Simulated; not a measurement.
# Ca2Mg4, PBE: a self-consistent calculation at fixed positions

Program: an electronic-structure code (development build), plane waves with its own PAW datasets. The cell is a known structure type with other elements put in, at an estimated volume. It was generated, and needn't be a real material.

## Input

Lengths are in Å, energies in eV and positions fractional. Keys for the starting density, mixing and convergence are left out.

```yaml
crystal:
  lattice:
    - [0.0, 4.047597, 4.047597]
    - [4.047597, 0.0, 4.047597]
    - [4.047597, 4.047597, 0.0]
  atoms:
    - { symbol: Ca, position: [0.125, 0.125, 0.125] }
    - { symbol: Ca, position: [0.875, 0.875, 0.875] }
    - { symbol: Mg, position: [0.5, 0.5, 0.5] }
    - { symbol: Mg, position: [0.0, 0.5, 0.5] }
    - { symbol: Mg, position: [0.5, 0.5, 0.0] }
    - { symbol: Mg, position: [0.5, 0.0, 0.5] }
kpoints:
  mp_grid: { grid: [4, 4, 4], shift: [0.0, 0.0, 0.0] }
magnetization:
  spin_polarized: false
scf:
  occupations: { method: fermi_dirac, width: 0.0628 }
  lower_state_search: "off"
hamiltonian:
  pseudopotentials: { kind: paw }
  xc: pbe
basis:
  ecutwfc: 420
```

## Result

- Free energy: -11328.4793 eV per cell, -1888.0799 eV per atom (its zero depends on the PAW datasets)
- Energy extrapolated to zero smearing: -11328.4385 eV per cell
- Valence electrons: 60
- k-points at the start of the run: 8
- Spin: not polarised

Electrons near each atom are the smooth valence density's integral over a sphere (radii in Å: Ca 1.40, Mg 1.40). The spheres may overlap, only waves up to 11 Å⁻¹ are summed, and the values aren't ionic charges.

| Atom | Electrons |
|---|---|
| Ca 1 | 8.50 |
| Ca 2 | 8.50 |
| Mg 3 | 9.09 |
| Mg 4 | 9.09 |
| Mg 5 | 9.09 |
| Mg 6 | 9.09 |

Long-wave Fourier components of the smooth valence density, as its integral over the cell times exp(-iG·r), in electrons:

| h k l | d, Å | Re | Im |
|---|---|---|---|
| 0 0 1 | 4.674 | -6.24 | 0.00 |
| 0 1 0 | 4.674 | -6.24 | 0.00 |
| 1 0 0 | 4.674 | -6.24 | 0.00 |
| 1 1 1 | 4.674 | 6.24 | 0.00 |
| 1 2 1 | 2.862 | -10.7 | 0.00 |
| 2 1 1 | 2.862 | -10.7 | 0.00 |
| 0 1 -1 | 2.862 | 10.7 | 0.00 |
| 1 0 -1 | 2.862 | 10.7 | 0.00 |
| 1 1 2 | 2.862 | -10.7 | 0.00 |
| 1 -1 0 | 2.862 | 10.7 | 0.00 |
| 0 1 2 | 2.441 | -19.4 | 0.00 |
| 0 2 1 | 2.441 | -19.4 | 0.00 |
| 1 0 2 | 2.441 | -19.4 | 0.00 |
| 1 1 -1 | 2.441 | 19.4 | 0.00 |

This state isn't known to be the ground state.
